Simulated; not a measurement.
# Sn4Pd4Sm4, a composed functional: a self-consistent calculation at fixed positions

Program: an electronic-structure code (development build), plane waves with its own PAW datasets. The cell is a slab in vacuum. It was generated, and needn't be a real material.

## Input

Lengths are in Å, energies in eV and positions fractional. Keys for the starting density, mixing and convergence are left out.

```yaml
crystal:
  lattice:
    - [4.649579, 0.0, 0.0]
    - [-0.071761, 7.992266, 0.0]
    - [0.0, 0.0, 23.91673704]
  atoms:
    - { symbol: Sn, position: [0.249625, 0.402636, 0.36480744] }
    - { symbol: Sn, position: [0.71747, 0.877175, 0.64021065] }
    - { symbol: Sn, position: [0.269365, 0.035437, 0.52536291] }
    - { symbol: Sn, position: [0.780782, 0.58874, 0.48431698] }
    - { symbol: Pd, position: [0.277902, 0.054873, 0.64460035] }
    - { symbol: Pd, position: [0.757111, 0.58114, 0.35539965] }
    - { symbol: Pd, position: [0.205202, 0.405589, 0.49380895] }
    - { symbol: Pd, position: [0.701486, 0.887587, 0.51970817] }
    - { symbol: Sm, position: [0.267003, 0.672713, 0.57200346] }
    - { symbol: Sm, position: [0.728963, 0.202797, 0.41677726] }
    - { symbol: Sm, position: [0.301329, 0.791382, 0.42063628] }
    - { symbol: Sm, position: [0.724479, 0.292117, 0.57794308] }
kpoints:
  mp_grid: { grid: [4, 3, 1], shift: [0.0, 0.5, 0.0] }
magnetization:
  spin_polarized: false
scf:
  occupations: { method: fermi_dirac, width: 0.1277 }
  lower_state_search: "off"
hamiltonian:
  pseudopotentials: { kind: paw }
  xc:
    exchange: { pbe: { weight: 1.0, kappa: 0.662, mu: 0.1282 } }
    correlation: pbe
efield:
  axis: 3
  dipole_correction: true
basis:
  ecutwfc: 420
```

## Result

- Free energy: -83908.2234 eV per cell, -6992.3519 eV per atom (its zero depends on the PAW datasets)
- Energy extrapolated to zero smearing: -83905.8456 eV per cell
- Valence electrons: 192
- k-points at the start of the run: 7
- Spin: not polarised

Electrons near each atom are the smooth valence density's integral over a sphere (radii in Å: Sn 1.40, Pd 1.40, Sm 1.40). The spheres may overlap, only waves up to 11 Å⁻¹ are summed, and the values aren't ionic charges.

| Atom | Electrons |
|---|---|
| Sn 1 | 12.26 |
| Sn 2 | 12.26 |
| Sn 3 | 12.48 |
| Sn 4 | 12.48 |
| Pd 5 | 17.20 |
| Pd 6 | 17.15 |
| Pd 7 | 17.33 |
| Pd 8 | 17.54 |
| Sm 9 | 13.77 |
| Sm 10 | 13.65 |
| Sm 11 | 13.67 |
| Sm 12 | 13.63 |

Long-wave Fourier components of the smooth valence density, as the integral over the cell of the density times exp(-iG·r), in electrons:

| h k l | d, Å | Re | Im |
|---|---|---|---|
| 0 0 1 | 23.917 | -159 | 1.53 |
| 0 0 2 | 11.958 | 81.3 | -3.02 |
| 0 1 0 | 7.992 | -2.30 | 8.60 |
| 0 0 3 | 7.972 | -9.27 | 4.93 |
| 0 1 1 | 7.580 | 1.28 | 28.4 |
| 0 1 -1 | 7.580 | 3.86 | -42.9 |
| 0 1 2 | 6.645 | -0.66 | -38.8 |
| 0 1 -2 | 6.645 | -5.36 | 47.6 |
| 0 0 4 | 5.979 | -20.1 | -7.83 |
| 0 1 3 | 5.644 | 0.08 | 16.1 |
| 0 1 -3 | 5.644 | 5.83 | -21.5 |
| 0 1 4 | 4.788 | 0.34 | 18.7 |
| 0 1 -4 | 4.788 | -4.85 | -11.6 |
| 0 0 5 | 4.783 | 5.89 | 11.6 |

This state isn't known to be the ground state. Spin polarisation was switched off, and a magnetic state may lie much lower.
